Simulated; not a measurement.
# Ni2Sn2Ti2, a composed functional: a self-consistent calculation at fixed positions

Program: an electronic-structure code (development build), plane waves with its own PAW datasets. The cell is strained, with displaced atoms. It was generated, and needn't be a real material.

## Input

Lengths are in Å, energies in eV and positions fractional. Keys for the starting density, mixing and convergence are left out.

```yaml
crystal:
  lattice:
    - [-5.930311, 3.134896, 2.919988]
    - [3.02378, -0.023867, 3.061104]
    - [2.936869, 3.015278, 0.063044]
  atoms:
    - { symbol: Ni, position: [0.242577, 0.750109, 0.742932] }
    - { symbol: Ni, position: [0.752561, 0.243806, 0.237224] }
    - { symbol: Sn, position: [0.127047, 0.363966, 0.377695] }
    - { symbol: Sn, position: [0.630554, 0.892849, 0.859465] }
    - { symbol: Ti, position: [0.993231, 0.988237, 0.001887] }
    - { symbol: Ti, position: [0.504272, 0.486201, 0.502959] }
kpoints:
  mp_grid: { grid: [3, 5, 5], shift: [0.0, 0.0, 0.0] }
magnetization:
  spin_polarized: false
scf:
  occupations: { method: tetrahedron }
  lower_state_search: "off"
hamiltonian:
  pseudopotentials: { kind: paw }
  xc: { exchange: r2scan, correlation: pbesol }
basis:
  ecutwfc: 500
```

## Result

- Free energy: -28809.5204 eV per cell, -4801.5867 eV per atom (its zero depends on the PAW datasets)
- Valence electrons: 88
- k-points at the start of the run: 38
- Spin: not polarised

Electrons near each atom are the smooth valence density's integral over a sphere (radii in Å: Ni 1.38, Sn 1.40, Ti 1.40). The spheres may overlap, only waves up to 11 Å⁻¹ are summed, and the values aren't ionic charges.

| Atom | Electrons |
|---|---|
| Ni 1 | 17.63 |
| Ni 2 | 17.69 |
| Sn 3 | 12.81 |
| Sn 4 | 12.83 |
| Ti 5 | 10.88 |
| Ti 6 | 10.85 |

Long-wave Fourier components of the smooth valence density, as the integral over the cell of the density times exp(-iG·r), in electrons:

| h k l | d, Å | Re | Im |
|---|---|---|---|
| 1 0 0 | 6.945 | 1.27 | 0.94 |
| 0 1 0 | 3.663 | 1.82 | -1.36 |
| 0 0 1 | 3.621 | -0.26 | 0.83 |
| 1 -1 -1 | 3.608 | -2.29 | 1.08 |
| 1 -1 0 | 3.535 | -13.0 | 17.5 |
| 0 1 1 | 3.497 | -13.3 | 17.1 |
| 2 0 0 | 3.472 | -13.9 | -19.0 |
| 1 0 -1 | 3.400 | -11.8 | 19.7 |
| 1 0 1 | 3.050 | 25.4 | 1.78 |
| 1 1 0 | 3.009 | 25.4 | 2.96 |
| 2 -1 -1 | 2.971 | 25.0 | -1.00 |
| 2 -1 0 | 2.806 | -1.38 | 0.27 |
| 1 1 1 | 2.793 | -0.35 | 0.92 |
| 2 0 -1 | 2.689 | -2.88 | 1.83 |

This state isn't known to be the ground state. Spin polarisation was switched off, and a magnetic state may lie much lower.
